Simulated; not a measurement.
# P2Fe2Se6, PBE: a self-consistent calculation at fixed positions

Program: an electronic-structure code (development build), plane waves with its own PAW datasets. The cell is a slab in vacuum. It was generated, and needn't be a real material.

## Input

Lengths are in Å, energies in eV and positions fractional. Keys for the starting density, mixing and convergence are left out.

```yaml
crystal:
  lattice:
    - [10.814981, 0.0, 0.0]
    - [1.982937, -7.006122, 0.0]
    - [0.0, 0.0, 18.58151282]
  atoms:
    - { symbol: P, position: [0.785573, 0.828172, 0.49675495] }
    - { symbol: P, position: [0.726152, 0.18377, 0.49299184] }
    - { symbol: Fe, position: [0.061556, 0.993118, 0.48006439] }
    - { symbol: Fe, position: [0.429664, 0.977941, 0.5090251] }
    - { symbol: Se, position: [0.653395, 0.714697, 0.5359335] }
    - { symbol: Se, position: [0.857699, 0.247591, 0.45744392] }
    - { symbol: Se, position: [0.318931, 0.699688, 0.54255608] }
    - { symbol: Se, position: [0.534274, 0.27072, 0.45840865] }
    - { symbol: Se, position: [0.22493, 0.248651, 0.45913992] }
    - { symbol: Se, position: [0.96653, 0.688157, 0.52155701] }
kpoints:
  mp_grid: { grid: [2, 3, 1], shift: [0.0, 0.5, 0.0] }
magnetization:
  spin_polarized: false
scf:
  occupations: { method: gaussian, width: 0.2164 }
  lower_state_search: "off"
hamiltonian:
  pseudopotentials: { kind: paw }
  xc: pbe
efield:
  axis: 3
  dipole_correction: true
basis:
  ecutwfc: 420
```

## Result

- Free energy: -43275.3728 eV per cell, -4327.5373 eV per atom (its zero depends on the PAW datasets)
- Energy extrapolated to zero smearing: -43275.0595 eV per cell
- Valence electrons: 138
- k-points at the start of the run: 4
- Spin: not polarised

Electrons near each atom are the smooth valence density's integral over a sphere (radii in Å: P 1.39, Fe 1.40, Se 1.40). The spheres may overlap, only waves up to 11 Å⁻¹ are summed, and the values aren't ionic charges.

| Atom | Electrons |
|---|---|
| P 1 | 5.33 |
| P 2 | 6.08 |
| Fe 3 | 14.93 |
| Fe 4 | 14.94 |
| Se 5 | 15.24 |
| Se 6 | 15.65 |
| Se 7 | 14.63 |
| Se 8 | 15.03 |
| Se 9 | 14.66 |
| Se 10 | 15.17 |

Long-wave Fourier components of the smooth valence density, as its integral over the cell times exp(-iG·r), in electrons:

| h k l | d, Å | Re | Im |
|---|---|---|---|
| 0 0 1 | 18.581 | -133 | -3.81 |
| 1 0 0 | 10.406 | -2.57 | -1.75 |
| 0 0 2 | 9.291 | 120 | 6.98 |
| 1 0 1 | 9.079 | 2.73 | -1.72 |
| 1 0 -1 | 9.079 | 1.72 | 5.11 |
| 0 1 0 | 7.006 | 18.1 | 0.51 |
| 1 0 2 | 6.931 | -2.08 | 4.91 |
| 1 0 -2 | 6.931 | -0.43 | -8.03 |
| 1 1 0 | 6.721 | 0.34 | -6.33 |
| 0 1 1 | 6.556 | -38.1 | -4.38 |
| 0 1 -1 | 6.556 | 2.01 | 2.35 |
| 1 1 1 | 6.320 | 1.80 | 3.58 |
| 1 1 -1 | 6.320 | -1.72 | 8.72 |
| 0 0 3 | 6.194 | -100 | -9.10 |

This state isn't known to be the ground state.
